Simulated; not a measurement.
# SH2, PBEsol: a self-consistent calculation at fixed positions

Program: an electronic-structure code (development build), plane waves with its own PAW datasets. The system is an isolated atom, molecule or cluster in a periodic box.

## Input

Lengths are in Å, energies in eV and positions fractional. Keys for the starting density, mixing and convergence are left out.

```yaml
crystal:
  lattice:
    - [10.958788, 0.0, 0.0]
    - [0.0, 9.321611, 0.0]
    - [0.0, 0.0, 10.238701]
  atoms:
    - { symbol: S, position: [0.524661003, 0.492811933, 0.440692139] }
    - { symbol: H, position: [0.588265159, 0.484048839, 0.559307861] }
    - { symbol: H, position: [0.411734841, 0.515951161, 0.492298235] }
kpoints:
  mp_grid: { grid: [1, 1, 1], shift: [0.0, 0.0, 0.0] }
magnetization:
  spin_polarized: false
scf:
  occupations: { method: fixed }
  lower_state_search: "off"
hamiltonian:
  pseudopotentials: { kind: paw }
  xc: pbesol
basis:
  ecutwfc: 420
```

## Result

- Free energy: -916.3196 eV per cell, -305.4399 eV per atom (its zero depends on the PAW datasets)
- Valence electrons: 8
- k-points at the start of the run: 1
- Spin: not polarised

Electrons near each atom are the smooth valence density's integral over a sphere (radii in Å: S 1.32, H 0.66). The spheres may overlap, only waves up to 11 Å⁻¹ are summed, and the values aren't ionic charges.

| Atom | Electrons |
|---|---|
| S 1 | 5.54 |
| H 2 | 0.69 |
| H 3 | 0.73 |

Long-wave Fourier components of the smooth valence density, as its integral over the cell times exp(-iG·r), in electrons:

| h k l | d, Å | Re | Im |
|---|---|---|---|
| 1 0 0 | 10.959 | -7.25 | 0.90 |
| 0 0 1 | 10.239 | -7.04 | -1.83 |
| 0 1 0 | 9.322 | -7.28 | -0.25 |
| 1 0 1 | 7.481 | 6.52 | 0.97 |
| 1 0 -1 | 7.481 | 6.23 | -2.47 |
| 1 1 0 | 7.100 | 6.69 | -0.57 |
| 1 -1 0 | 7.100 | 6.51 | -1.05 |
| 0 1 1 | 6.893 | 6.36 | 1.85 |
| 0 1 -1 | 6.893 | 6.47 | -1.42 |
| 1 1 1 | 5.835 | -5.97 | -1.06 |
| 1 1 -1 | 5.835 | -5.83 | 2.01 |
| 1 -1 1 | 5.835 | -5.91 | -0.67 |
| 1 -1 -1 | 5.835 | -5.56 | 2.43 |
| 2 0 0 | 5.479 | 5.37 | -1.48 |

This state isn't known to be the ground state.
